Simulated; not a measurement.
# O8S2Li2Na2, a composed functional: a self-consistent calculation at fixed positions

Program: an electronic-structure code (development build), plane waves with its own PAW datasets. The cell is a known structure type with other elements put in, at an estimated volume. It was generated, and needn't be a real material.

## Input

Lengths are in Å, energies in eV and positions fractional. Keys for the starting density, mixing and convergence are left out.

```yaml
crystal:
  lattice:
    - [4.884109, 0.0, 0.0]
    - [-2.442054, 4.229763, 0.0]
    - [0.0, 0.0, 8.200812]
  atoms:
    - { symbol: O, position: [0.5979, 0.9425, 0.9538] }
    - { symbol: O, position: [0.6554, 0.5979, 0.4538] }
    - { symbol: O, position: [0.0575, 0.6554, 0.9538] }
    - { symbol: O, position: [0.4021, 0.0575, 0.4538] }
    - { symbol: O, position: [0.3446, 0.4021, 0.9538] }
    - { symbol: O, position: [0.9425, 0.3446, 0.4538] }
    - { symbol: S, position: [0.3333, 0.6667, 0.9007] }
    - { symbol: S, position: [0.6666, 0.3333, 0.4007] }
    - { symbol: Li, position: [0.3333, 0.6667, 0.5134] }
    - { symbol: Li, position: [0.6666, 0.3333, 0.0134] }
    - { symbol: Na, position: [0.0, 0.0, 0.1938] }
    - { symbol: Na, position: [0.0, 0.0, 0.6938] }
    - { symbol: O, position: [0.3333, 0.6667, 0.731] }
    - { symbol: O, position: [0.6666, 0.3333, 0.231] }
kpoints:
  mp_grid: { grid: [4, 4, 3], shift: [0.0, 0.0, 0.5] }
magnetization:
  spin_polarized: false
scf:
  occupations: { method: cold, width: 0.0449 }
  lower_state_search: "off"
hamiltonian:
  pseudopotentials: { kind: paw }
  xc:
    exchange: { pbe: { weight: 1.0, kappa: 0.59, mu: 0.1102 } }
    correlation: lyp
basis:
  ecutwfc: 420
```

## Result

- Free energy: -9581.9844 eV per cell, -684.4275 eV per atom (its zero depends on the PAW datasets)
- Energy extrapolated to zero smearing: -9581.9844 eV per cell
- Valence electrons: 84
- k-points at the start of the run: 26
- Spin: not polarised

Electrons near each atom are the smooth valence density's integral over a sphere (radii in Å: O 0.95, S 1.32, Li 1.40, Na 1.40). The spheres may overlap, only waves up to 11 Å⁻¹ are summed, and the values aren't ionic charges.

| Atom | Electrons |
|---|---|
| O 1 | 6.11 |
| O 2 | 6.11 |
| O 3 | 6.11 |
| O 4 | 6.11 |
| O 5 | 6.11 |
| O 6 | 6.11 |
| S 7 | 12.15 |
| S 8 | 12.15 |
| Li 9 | 4.65 |
| Li 10 | 4.65 |
| Na 11 | 8.14 |
| Na 12 | 8.14 |
| O 13 | 6.12 |
| O 14 | 6.12 |

Long-wave Fourier components of the smooth valence density, as the integral over the cell of the density times exp(-iG·r), in electrons:

| h k l | d, Å | Re | Im |
|---|---|---|---|
| 0 1 0 | 4.230 | -0.80 | 0.00 |
| 1 0 0 | 4.230 | -0.80 | 0.00 |
| 1 -1 0 | 4.230 | -0.80 | 0.00 |
| 0 0 2 | 4.100 | 11.5 | 10.9 |
| 0 1 1 | 3.759 | -14.0 | 5.51 |
| 0 1 -1 | 3.759 | 14.0 | 5.51 |
| 1 0 1 | 3.759 | 14.0 | -5.50 |
| 1 0 -1 | 3.759 | -14.0 | -5.51 |
| 1 -1 1 | 3.759 | -14.0 | 5.50 |
| 1 -1 -1 | 3.759 | 14.0 | 5.51 |
| 0 1 2 | 2.944 | -11.5 | -11.4 |
| 0 1 -2 | 2.944 | -11.5 | 11.4 |
| 1 0 2 | 2.944 | -11.5 | -11.4 |
| 1 0 -2 | 2.944 | -11.5 | 11.4 |

This state isn't known to be the ground state.
